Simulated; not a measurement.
# P4Si2Mg2, PBE: a self-consistent calculation at fixed positions

Program: an electronic-structure code (development build), plane waves with its own PAW datasets. The cell is disordered. It was generated, and needn't be a real material.

## Input

Lengths are in Å, energies in eV and positions fractional. Keys for the starting density, mixing and convergence are left out.

```yaml
crystal:
  lattice:
    - [4.171901, 0.256982, -0.425288]
    - [-0.807659, 6.43246, -0.60192]
    - [-0.231053, 0.157933, 6.353512]
  atoms:
    - { symbol: P, position: [0.956253, 0.207272, 0.979417] }
    - { symbol: P, position: [0.35567, 0.082239, 0.703174] }
    - { symbol: P, position: [0.958067, 0.286911, 0.440758] }
    - { symbol: P, position: [0.428345, 0.419202, 0.23412] }
    - { symbol: Si, position: [0.767455, 0.895553, 0.404816] }
    - { symbol: Si, position: [0.255599, 0.691647, 0.519559] }
    - { symbol: Mg, position: [0.226645, 0.838802, 0.092704] }
    - { symbol: Mg, position: [0.776193, 0.556123, 0.775405] }
kpoints:
  mp_grid: { grid: [4, 3, 3], shift: [0.5, 0.0, 0.0] }
magnetization:
  spin_polarized: false
scf:
  occupations: { method: fermi_dirac }
  lower_state_search: "off"
hamiltonian:
  pseudopotentials: { kind: paw }
  xc: pbe
basis:
  ecutwfc: 420
```

## Result

- Free energy: -8138.7265 eV per cell, -1017.3408 eV per atom (its zero depends on the PAW datasets)
- Energy extrapolated to zero smearing: -8138.6507 eV per cell
- Valence electrons: 48
- k-points at the start of the run: 18
- Spin: not polarised

Electrons near each atom are the smooth valence density's integral over a sphere (radii in Å: P 1.39, Si 1.40, Mg 1.40). The spheres may overlap, only waves up to 11 Å⁻¹ are summed, and the values aren't ionic charges.

| Atom | Electrons |
|---|---|
| P 1 | 4.11 |
| P 2 | 4.11 |
| P 3 | 4.20 |
| P 4 | 4.15 |
| Si 5 | 3.03 |
| Si 6 | 3.14 |
| Mg 7 | 8.79 |
| Mg 8 | 8.79 |

Long-wave Fourier components of the smooth valence density, as its integral over the cell times exp(-iG·r), in electrons:

| h k l | d, Å | Re | Im |
|---|---|---|---|
| 0 1 0 | 6.485 | -2.23 | 3.70 |
| 0 0 1 | 6.285 | 2.97 | 1.54 |
| 0 1 -1 | 4.683 | 1.37 | 8.44 |
| 0 1 1 | 4.360 | 3.02 | -2.20 |
| 1 0 0 | 4.154 | 3.82 | -2.05 |
| 1 0 -1 | 3.712 | 11.0 | -5.03 |
| 1 -1 0 | 3.602 | -3.85 | -8.54 |
| 1 1 0 | 3.403 | 4.18 | -10.9 |
| 1 0 1 | 3.263 | -8.01 | -3.48 |
| 0 2 0 | 3.243 | 0.31 | 2.04 |
| 1 -1 -1 | 3.241 | -9.87 | -7.09 |
| 1 1 -1 | 3.203 | -1.08 | 5.34 |
| 0 0 2 | 3.142 | -2.71 | -3.33 |
| 1 -1 1 | 3.021 | 3.71 | -3.09 |

This state isn't known to be the ground state.
